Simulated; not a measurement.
# O4F4Sb4, r2SCAN: a self-consistent calculation at fixed positions

Program: an electronic-structure code (development build), plane waves with its own PAW datasets. The cell matches entry 1528321 of the Crystallography Open Database, at 0.979 times its volume per atom.

## Input

Lengths are in Å, energies in eV and positions fractional. Keys for the starting density, mixing and convergence are left out.

```yaml
crystal:
  lattice:
    - [8.81012, 0.0, 0.0]
    - [0.0, 4.069952, 0.0]
    - [0.0, 0.0, 5.444144]
  atoms:
    - { symbol: O, position: [0.0542, 0.75, 0.0903] }
    - { symbol: O, position: [0.4458, 0.25, 0.5903] }
    - { symbol: O, position: [0.5542, 0.75, 0.4097] }
    - { symbol: O, position: [0.9458, 0.25, 0.9097] }
    - { symbol: F, position: [0.2662, 0.25, 0.0473] }
    - { symbol: F, position: [0.2338, 0.75, 0.5473] }
    - { symbol: F, position: [0.7662, 0.25, 0.4527] }
    - { symbol: F, position: [0.7338, 0.75, 0.9527] }
    - { symbol: Sb, position: [0.07071, 0.25, 0.21242] }
    - { symbol: Sb, position: [0.42929, 0.75, 0.71242] }
    - { symbol: Sb, position: [0.57071, 0.25, 0.28758] }
    - { symbol: Sb, position: [0.92929, 0.75, 0.78758] }
kpoints:
  mp_grid: { grid: [2, 5, 4], shift: [0.0, 0.5, 0.0] }
magnetization:
  spin_polarized: false
scf:
  occupations: { method: fermi_dirac, width: 0.0606 }
  lower_state_search: "off"
hamiltonian:
  pseudopotentials: { kind: paw }
  xc: r2scan
basis:
  ecutwfc: 500
```

## Result

- Free energy: -31510.6794 eV per cell, -2625.8900 eV per atom (its zero depends on the PAW datasets)
- Energy extrapolated to zero smearing: -31510.6794 eV per cell
- Valence electrons: 112
- k-points at the start of the run: 18
- Spin: not polarised

Electrons near each atom are the smooth valence density's integral over a sphere (radii in Å: O 0.95, F 0.96, Sb 1.40). The spheres may overlap, only waves up to 11 Å⁻¹ are summed, and the values aren't ionic charges.

| Atom | Electrons |
|---|---|
| O 1 | 5.81 |
| O 2 | 5.81 |
| O 3 | 5.81 |
| O 4 | 5.81 |
| F 5 | 6.76 |
| F 6 | 6.76 |
| F 7 | 6.76 |
| F 8 | 6.76 |
| Sb 9 | 13.31 |
| Sb 10 | 13.31 |
| Sb 11 | 13.31 |
| Sb 12 | 13.31 |

Long-wave Fourier components of the smooth valence density, as its integral over the cell times exp(-iG·r), in electrons:

| h k l | d, Å | Re | Im |
|---|---|---|---|
| 1 0 1 | 4.631 | 23.9 | 0.00 |
| 1 0 -1 | 4.631 | 23.9 | 0.00 |
| 2 0 0 | 4.405 | 20.1 | 0.00 |
| 2 0 1 | 3.425 | -34.3 | 0.00 |
| 2 0 -1 | 3.425 | 34.3 | 0.00 |
| 0 1 1 | 3.260 | -32.8 | 0.00 |
| 0 1 -1 | 3.260 | 32.8 | 0.00 |
| 1 1 1 | 3.057 | -19.2 | 0.00 |
| 1 1 -1 | 3.057 | -19.2 | 0.00 |
| 1 -1 1 | 3.057 | 19.2 | 0.00 |
| 1 -1 -1 | 3.057 | 19.2 | 0.00 |
| 2 1 0 | 2.989 | -11.5 | 0.00 |
| 2 -1 0 | 2.989 | 11.5 | 0.00 |
| 0 0 2 | 2.722 | -4.32 | 0.00 |

This state isn't known to be the ground state.
